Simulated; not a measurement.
# Pr2H4, LDA: a self-consistent calculation at fixed positions

Program: an electronic-structure code (development build), plane waves with its own PAW datasets. The cell is a known structure type with other elements put in, at an estimated volume. It was generated, and needn't be a real material.

## Input

Lengths are in Å, energies in eV and positions fractional. Keys for the starting density, mixing and convergence are left out.

```yaml
crystal:
  lattice:
    - [2.702966, 2.702966, 5.405932]
    - [-2.702966, 2.702966, 0.0]
    - [2.702966, 2.702966, 0.0]
  atoms:
    - { symbol: Pr, position: [0.0, 0.0, 0.0], spin: 2.0 }
    - { symbol: Pr, position: [0.5, 0.5, 0.0], spin: 2.0 }
    - { symbol: H, position: [0.25, 0.0, 0.25] }
    - { symbol: H, position: [0.75, 0.5, 0.25] }
    - { symbol: H, position: [0.25, 0.5, 0.75] }
    - { symbol: H, position: [0.75, 0.0, 0.75] }
kpoints:
  mp_grid: { grid: [4, 5, 6], shift: [0.0, 0.0, 0.0] }
magnetization:
  spin_polarized: true
scf:
  occupations: { method: fermi_dirac }
hamiltonian:
  pseudopotentials: { kind: paw }
  xc: lda
basis:
  ecutwfc: 420
```

## Result

- Free energy: -13570.1457 eV per cell, -2261.6910 eV per atom (its zero depends on the PAW datasets)
- Energy extrapolated to zero smearing: -13569.8446 eV per cell
- Valence electrons: 30
- k-points at the start of the run: 42
- Spin: collinear
- Total spin moment of the cell: about 4.5 μB

Electrons near each atom are the smooth valence density's integral over a sphere (radii in Å: Pr 1.40, H 0.66). The spheres may overlap, only waves up to 11 Å⁻¹ are summed, and the values aren't ionic charges. The spin moments are the program's own, from other spheres that don't overlap.

| Atom | Electrons | Spin moment, μB |
|---|---|---|
| Pr 1 | 10.45 | 1.94 |
| Pr 2 | 10.45 | 1.94 |
| H 3 | 0.67 | 0.01 |
| H 4 | 0.67 | 0.01 |
| H 5 | 0.67 | 0.01 |
| H 6 | 0.67 | 0.01 |

Long-wave Fourier components of the smooth valence density, as its integral over the cell times exp(-iG·r), in electrons:

| h k l | d, Å | Re | Im |
|---|---|---|---|
| 0 0 1 | 3.121 | 11.8 | 0.00 |
| 1 1 0 | 3.121 | 11.8 | 0.00 |
| 1 -1 0 | 3.121 | 11.8 | 0.00 |
| 2 0 1 | 3.121 | 11.8 | 0.00 |
| 1 1 1 | 2.703 | 6.90 | 0.00 |
| 1 -1 1 | 2.703 | 6.90 | 0.00 |
| 2 0 0 | 2.703 | 6.90 | 0.00 |
| 0 2 0 | 1.911 | 6.02 | 0.00 |
| 1 1 -1 | 1.911 | 6.02 | 0.00 |
| 1 -1 -1 | 1.911 | 6.02 | 0.00 |
| 2 0 2 | 1.911 | 6.02 | 0.00 |
| 3 1 1 | 1.911 | 6.02 | 0.00 |
| 3 -1 1 | 1.911 | 6.02 | 0.00 |
| 0 2 1 | 1.630 | 2.09 | 0.00 |

This state isn't known to be the ground state. An open f shell has many self-consistent states, and a run often ends in a higher one.
